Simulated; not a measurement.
# Hg2Cs4Se4, PBE0: a self-consistent calculation at fixed positions

Program: an electronic-structure code (development build), plane waves with its own PAW datasets. The cell is strained, with displaced atoms. It was generated, and needn't be a real material.

## Input

Lengths are in Å, energies in eV and positions fractional. Keys for the starting density, mixing and convergence are left out.

```yaml
crystal:
  lattice:
    - [8.237124, -0.053017, -0.116461]
    - [-0.066913, 10.154298, 0.08386]
    - [-0.067034, 0.038245, 4.680801]
  atoms:
    - { symbol: Hg, position: [0.499641, 0.497848, 0.007839] }
    - { symbol: Hg, position: [0.975739, 0.998779, 0.018712] }
    - { symbol: Cs, position: [0.408976, 0.829656, 0.488699] }
    - { symbol: Cs, position: [0.614949, 0.178458, 0.511243] }
    - { symbol: Cs, position: [0.885207, 0.656169, 0.487526] }
    - { symbol: Cs, position: [0.107526, 0.324302, 0.493692] }
    - { symbol: Se, position: [0.222436, 0.591057, 0.009633] }
    - { symbol: Se, position: [0.754214, 0.415309, 0.989027] }
    - { symbol: Se, position: [0.720163, 0.904368, 0.011515] }
    - { symbol: Se, position: [0.256834, 0.098693, 0.003192] }
kpoints:
  mp_grid: { grid: [2, 1, 3], shift: [0, 0, 0] }
magnetization:
  spin_polarized: false
scf:
  occupations: { method: fermi_dirac, width: 0.013 }
hamiltonian:
  pseudopotentials: { kind: paw }
  xc: pbe0
basis:
  ecutwfc: 420
```

## Result

The hybrid ran on the mesh above. Its free energy and density were then corrected to a 3×2×4 mesh, by adding the change that a PBE run showed between the two meshes.

- Free energy: -72217.4645 eV per cell, -7221.7464 eV per atom (its zero depends on the PAW datasets)
- Valence electrons: 140
- k-points at the start of the run: 4
- Spin: not polarised

Electrons near each atom are the smooth valence density's integral over a sphere (radii in Å: Hg 1.40, Cs 1.40, Se 1.40). The spheres may overlap, only waves up to 11 Å⁻¹ are summed, and the values aren't ionic charges.

| Atom | Electrons |
|---|---|
| Hg 1 | 18.77 |
| Hg 2 | 18.72 |
| Cs 3 | 6.70 |
| Cs 4 | 6.70 |
| Cs 5 | 6.70 |
| Cs 6 | 6.70 |
| Se 7 | 15.03 |
| Se 8 | 15.23 |
| Se 9 | 15.18 |
| Se 10 | 15.01 |

Long-wave Fourier components of the smooth valence density, as its integral over the cell times exp(-iG·r), in electrons:

| h k l | d, Å | Re | Im |
|---|---|---|---|
| 0 1 0 | 10.153 | -1.72 | -0.49 |
| 1 0 0 | 8.234 | -1.12 | 3.82 |
| 1 -1 0 | 6.435 | 21.5 | 2.37 |
| 1 1 0 | 6.356 | 18.1 | 1.24 |
| 0 2 0 | 5.076 | 43.0 | -0.37 |
| 0 0 1 | 4.679 | 64.7 | -4.49 |
| 1 -2 0 | 4.346 | 38.4 | 8.45 |
| 1 2 0 | 4.297 | -36.9 | -0.93 |
| 0 1 1 | 4.276 | 1.59 | -1.34 |
| 0 1 -1 | 4.223 | -2.48 | 2.40 |
| 1 0 -1 | 4.118 | 0.63 | 2.80 |
| 2 0 0 | 4.117 | -16.5 | -3.10 |
| 1 0 1 | 4.019 | -1.37 | 0.13 |
| 1 -1 -1 | 3.844 | 30.3 | 4.11 |

This state isn't known to be the ground state.
